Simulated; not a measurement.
# Si4N4O2, PBE: a self-consistent calculation at fixed positions

Program: an electronic-structure code (development build), plane waves with its own PAW datasets. The cell is strained, with displaced atoms. It was generated, and needn't be a real material.

## Input

Lengths are in Å, energies in eV and positions fractional. Keys for the starting density, mixing and convergence are left out.

```yaml
crystal:
  lattice:
    - [4.530401, 2.793759, -0.067385]
    - [4.576441, -2.868302, -0.108746]
    - [0.096077, -0.03653, -4.950098]
  atoms:
    - { symbol: Si, position: [0.315527, 0.01946, 0.714287] }
    - { symbol: Si, position: [0.675161, 0.986391, 0.223061] }
    - { symbol: Si, position: [0.984914, 0.667937, 0.713093] }
    - { symbol: Si, position: [0.998205, 0.310878, 0.26617] }
    - { symbol: "N", position: [0.332119, 0.089924, 0.345212] }
    - { symbol: "N", position: [0.650693, 0.883183, 0.816842] }
    - { symbol: "N", position: [0.869295, 0.676557, 0.37088] }
    - { symbol: "N", position: [0.074397, 0.37478, 0.861916] }
    - { symbol: O, position: [0.237055, 0.779827, 0.737756] }
    - { symbol: O, position: [0.768492, 0.23445, 0.28036] }
kpoints:
  mp_grid: { grid: [4, 4, 4], shift: [0.5, 0.0, 0.5] }
magnetization:
  spin_polarized: false
scf:
  occupations: { method: fermi_dirac }
  lower_state_search: "off"
hamiltonian:
  pseudopotentials: { kind: paw }
  xc: pbe
basis:
  ecutwfc: 420
```

## Result

- Free energy: -5220.6307 eV per cell, -522.0631 eV per atom (its zero depends on the PAW datasets)
- Energy extrapolated to zero smearing: -5220.6307 eV per cell
- Valence electrons: 48
- k-points at the start of the run: 32
- Spin: not polarised

Electrons near each atom are the smooth valence density's integral over a sphere (radii in Å: Si 1.40, N 1.02, O 0.95). The spheres may overlap, only waves up to 11 Å⁻¹ are summed, and the values aren't ionic charges.

| Atom | Electrons |
|---|---|
| Si 1 | 5.98 |
| Si 2 | 5.31 |
| Si 3 | 6.03 |
| Si 4 | 6.15 |
| N 5 | 5.26 |
| N 6 | 5.17 |
| N 7 | 5.23 |
| N 8 | 5.15 |
| O 9 | 5.98 |
| O 10 | 6.07 |

Long-wave Fourier components of the smooth valence density, as its integral over the cell times exp(-iG·r), in electrons:

| h k l | d, Å | Re | Im |
|---|---|---|---|
| 0 0 1 | 4.947 | -3.19 | 0.69 |
| 0 1 0 | 4.842 | 5.83 | 1.25 |
| 1 0 0 | 4.773 | 5.65 | 1.11 |
| 1 1 0 | 4.550 | -9.94 | -2.23 |
| 0 1 1 | 3.518 | -12.5 | -2.18 |
| 1 0 1 | 3.449 | 9.38 | 0.09 |
| 1 0 -1 | 3.421 | -9.24 | -0.08 |
| 1 1 1 | 3.415 | -0.66 | -0.76 |
| 0 1 -1 | 3.405 | 9.46 | -0.88 |
| 1 1 -1 | 3.287 | -0.33 | 1.04 |
| 1 -1 0 | 2.830 | -8.87 | -0.26 |
| 1 2 0 | 2.692 | -3.92 | -1.99 |
| 2 1 0 | 2.656 | -5.35 | -1.00 |
| 0 0 2 | 2.474 | -13.2 | 11.3 |

This state isn't known to be the ground state.
